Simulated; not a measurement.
# O6Bi2Mg2, revPBE0: a self-consistent calculation at fixed positions

Program: an electronic-structure code (development build), plane waves with its own PAW datasets. The cell is a known structure type with other elements put in, at an estimated volume. It was generated, and needn't be a real material.

## Input

Lengths are in Å, energies in eV and positions fractional. Keys for the starting density, mixing and convergence are left out.

```yaml
crystal:
  lattice:
    - [5.636147, 0.0, 0.0]
    - [-2.818074, 4.881047, 0.0]
    - [0.0, -3.254028, 5.368048]
  atoms:
    - { symbol: O, position: [0.5375, 0.479, 0.7815] }
    - { symbol: O, position: [0.3025, 0.84, 0.7815] }
    - { symbol: O, position: [0.9415, 0.244, 0.7815] }
    - { symbol: O, position: [0.4625, 0.521, 0.2185] }
    - { symbol: O, position: [0.6975, 0.16, 0.2185] }
    - { symbol: O, position: [0.0585, 0.756, 0.2185] }
    - { symbol: Bi, position: [0.3404, 0.6808, 0.0212] }
    - { symbol: Bi, position: [0.6596, 0.3192, 0.9788] }
    - { symbol: Mg, position: [0.1312, 0.2624, 0.3936] }
    - { symbol: Mg, position: [0.8688, 0.7376, 0.6064] }
kpoints:
  mp_grid: { grid: [2, 3, 2], shift: [0, 0, 0] }
magnetization:
  spin_polarized: false
scf:
  occupations: { method: cold, width: 0.0196 }
hamiltonian:
  pseudopotentials: { kind: paw }
  xc: revpbe0
basis:
  ecutwfc: 420
```

## Result

The hybrid ran on the mesh above. Its free energy and density were then corrected to a 4×4×4 mesh, by adding the change that a revPBE run showed between the two meshes.

- Free energy: -32068.0416 eV per cell, -3206.8042 eV per atom (its zero depends on the PAW datasets)
- Valence electrons: 86
- k-points at the start of the run: 8
- Spin: not polarised

Electrons near each atom are the smooth valence density's integral over a sphere (radii in Å: O 0.95, Bi 1.40, Mg 1.40). The spheres may overlap, only waves up to 11 Å⁻¹ are summed, and the values aren't ionic charges.

| Atom | Electrons |
|---|---|
| O 1 | 5.73 |
| O 2 | 5.73 |
| O 3 | 5.73 |
| O 4 | 5.73 |
| O 5 | 5.73 |
| O 6 | 5.73 |
| Bi 7 | 13.18 |
| Bi 8 | 13.18 |
| Mg 9 | 8.58 |
| Mg 10 | 8.58 |

Long-wave Fourier components of the smooth valence density, as its integral over the cell times exp(-iG·r), in electrons:

| h k l | d, Å | Re | Im |
|---|---|---|---|
| 0 0 1 | 5.368 | 16.5 | 0.00 |
| 1 0 0 | 4.671 | -4.69 | 0.00 |
| 1 -1 0 | 4.671 | -4.69 | 0.00 |
| 0 1 -1 | 4.671 | -4.69 | 0.00 |
| 1 0 -1 | 4.174 | -14.2 | 0.00 |
| 1 -1 1 | 4.174 | -14.2 | 0.00 |
| 0 1 0 | 4.174 | -14.2 | 0.00 |
| 1 0 1 | 3.106 | -21.9 | 0.00 |
| 0 1 -2 | 3.106 | -21.9 | 0.00 |
| 1 -1 -1 | 3.106 | -21.9 | 0.00 |
| 2 -1 0 | 2.818 | 16.3 | 0.00 |
| 1 1 -1 | 2.818 | 16.3 | 0.00 |
| 1 -2 1 | 2.818 | 16.3 | 0.00 |
| 1 0 -2 | 2.688 | -9.99 | 0.00 |

This state isn't known to be the ground state.
